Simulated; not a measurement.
# Be2Li2P2, PBE: a self-consistent calculation at fixed positions

Program: an electronic-structure code (development build), plane waves with its own PAW datasets. The cell matches entry 9008325 of the Crystallography Open Database, at 1.045 times its volume per atom.

## Input

Lengths are in Å, energies in eV and positions fractional. Keys for the starting density, mixing and convergence are left out.

```yaml
crystal:
  lattice:
    - [3.670513, 0.0, 0.0]
    - [0.0, 3.670513, 0.0]
    - [0.0, 0.0, 6.121242]
  atoms:
    - { symbol: Be, position: [0.0, 0.0, 0.0] }
    - { symbol: Be, position: [0.5, 0.5, 0.0] }
    - { symbol: Li, position: [0.5, 0.0, 0.659] }
    - { symbol: Li, position: [0.0, 0.5, 0.341] }
    - { symbol: P, position: [0.5, 0.0, 0.219] }
    - { symbol: P, position: [0.0, 0.5, 0.781] }
kpoints:
  mp_grid: { grid: [5, 5, 3], shift: [0.5, 0.5, 0.5] }
magnetization:
  spin_polarized: false
scf:
  occupations: { method: fermi_dirac }
  lower_state_search: "off"
hamiltonian:
  pseudopotentials: { kind: paw }
  xc: pbe
basis:
  ecutwfc: 420
```

## Result

- Free energy: -2109.8200 eV per cell, -351.6367 eV per atom (its zero depends on the PAW datasets)
- Energy extrapolated to zero smearing: -2109.8200 eV per cell
- Valence electrons: 20
- k-points at the start of the run: 12
- Spin: not polarised

Electrons near each atom are the smooth valence density's integral over a sphere (radii in Å: Be 1.31, Li 1.40, P 1.39). The spheres may overlap, only waves up to 11 Å⁻¹ are summed, and the values aren't ionic charges.

| Atom | Electrons |
|---|---|
| Be 1 | 2.09 |
| Be 2 | 2.09 |
| Li 3 | 2.70 |
| Li 4 | 2.70 |
| P 5 | 4.69 |
| P 6 | 4.69 |

Long-wave Fourier components of the smooth valence density, as its integral over the cell times exp(-iG·r), in electrons:

| h k l | d, Å | Re | Im |
|---|---|---|---|
| 0 0 1 | 6.121 | 1.76 | 0.00 |
| 0 1 1 | 3.148 | 0.00 | -0.83 |
| 0 1 -1 | 3.148 | 0.00 | 0.83 |
| 1 0 1 | 3.148 | 0.00 | 0.83 |
| 1 0 -1 | 3.148 | 0.00 | -0.83 |
| 0 0 2 | 3.061 | -3.94 | 0.00 |
| 1 1 0 | 2.595 | -5.18 | 0.00 |
| 1 -1 0 | 2.595 | -5.18 | 0.00 |
| 1 1 1 | 2.389 | 1.89 | 0.00 |
| 1 1 -1 | 2.389 | 1.89 | 0.00 |
| 1 -1 1 | 2.389 | 1.89 | 0.00 |
| 1 -1 -1 | 2.389 | 1.89 | 0.00 |
| 0 1 2 | 2.351 | 0.00 | -3.62 |
| 0 1 -2 | 2.351 | 0.00 | 3.62 |

This state isn't known to be the ground state.
